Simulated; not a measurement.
# Sn8Au2, PBE: a self-consistent calculation at fixed positions

Program: an electronic-structure code (development build), plane waves with its own PAW datasets. The cell is strained, with displaced atoms. It was generated, and needn't be a real material.

## Input

Lengths are in Å, energies in eV and positions fractional. Keys for the starting density, mixing and convergence are left out.

```yaml
crystal:
  lattice:
    - [-6.335721, -0.022812, 0.132407]
    - [-0.022825, -6.625929, 0.031037]
    - [-0.107593, 3.285086, 6.041467]
  atoms:
    - { symbol: Sn, position: [0.83358, 0.813368, 0.302383] }
    - { symbol: Sn, position: [0.211678, 0.469004, 0.266232] }
    - { symbol: Sn, position: [0.596917, 0.280102, 0.220245] }
    - { symbol: Sn, position: [0.366567, 0.907509, 0.219294] }
    - { symbol: Au, position: [0.986257, 0.989568, 0.987892] }
    - { symbol: Au, position: [0.489481, 0.504138, 0.03504] }
    - { symbol: Sn, position: [0.631897, 0.595382, 0.619073] }
    - { symbol: Sn, position: [0.274552, 0.012986, 0.720983] }
    - { symbol: Sn, position: [0.846385, 0.192317, 0.689037] }
    - { symbol: Sn, position: [0.14227, 0.55629, 0.715965] }
kpoints:
  mp_grid: { grid: [3, 3, 3], shift: [0.0, 0.0, 0.0] }
magnetization:
  spin_polarized: false
scf:
  occupations: { method: fermi_dirac }
  lower_state_search: "off"
hamiltonian:
  pseudopotentials: { kind: paw }
  xc: pbe
basis:
  ecutwfc: 420
```

## Result

- Free energy: -74488.9233 eV per cell, -7448.8923 eV per atom (its zero depends on the PAW datasets)
- Energy extrapolated to zero smearing: -74488.8364 eV per cell
- Valence electrons: 150
- k-points at the start of the run: 14
- Spin: not polarised

Electrons near each atom are the smooth valence density's integral over a sphere (radii in Å: Sn 1.40, Au 1.40). The spheres may overlap, only waves up to 11 Å⁻¹ are summed, and the values aren't ionic charges.

| Atom | Electrons |
|---|---|
| Sn 1 | 12.23 |
| Sn 2 | 12.43 |
| Sn 3 | 12.55 |
| Sn 4 | 12.33 |
| Au 5 | 17.86 |
| Au 6 | 18.19 |
| Sn 7 | 12.26 |
| Sn 8 | 12.22 |
| Sn 9 | 12.25 |
| Sn 10 | 12.23 |

Long-wave Fourier components of the smooth valence density, as its integral over the cell times exp(-iG·r), in electrons:

| h k l | d, Å | Re | Im |
|---|---|---|---|
| 1 0 0 | 6.332 | -4.62 | -5.48 |
| 0 0 1 | 6.053 | 14.5 | -6.40 |
| 0 1 0 | 5.834 | -4.22 | 3.73 |
| 0 1 -1 | 5.790 | 1.68 | -6.65 |
| 1 0 1 | 4.467 | -1.42 | 10.7 |
| 1 1 0 | 4.346 | 30.7 | 4.52 |
| 1 -1 1 | 4.302 | 16.0 | -7.35 |
| 1 0 -1 | 4.290 | -3.95 | -24.7 |
| 1 1 -1 | 4.245 | 5.02 | -0.34 |
| 1 -1 0 | 4.237 | 19.6 | -0.23 |
| 0 1 1 | 3.460 | 9.95 | -1.01 |
| 0 1 -2 | 3.433 | 3.88 | -6.90 |
| 0 2 -1 | 3.313 | -15.8 | -1.21 |
| 2 0 0 | 3.166 | 0.83 | 1.38 |

This state isn't known to be the ground state.
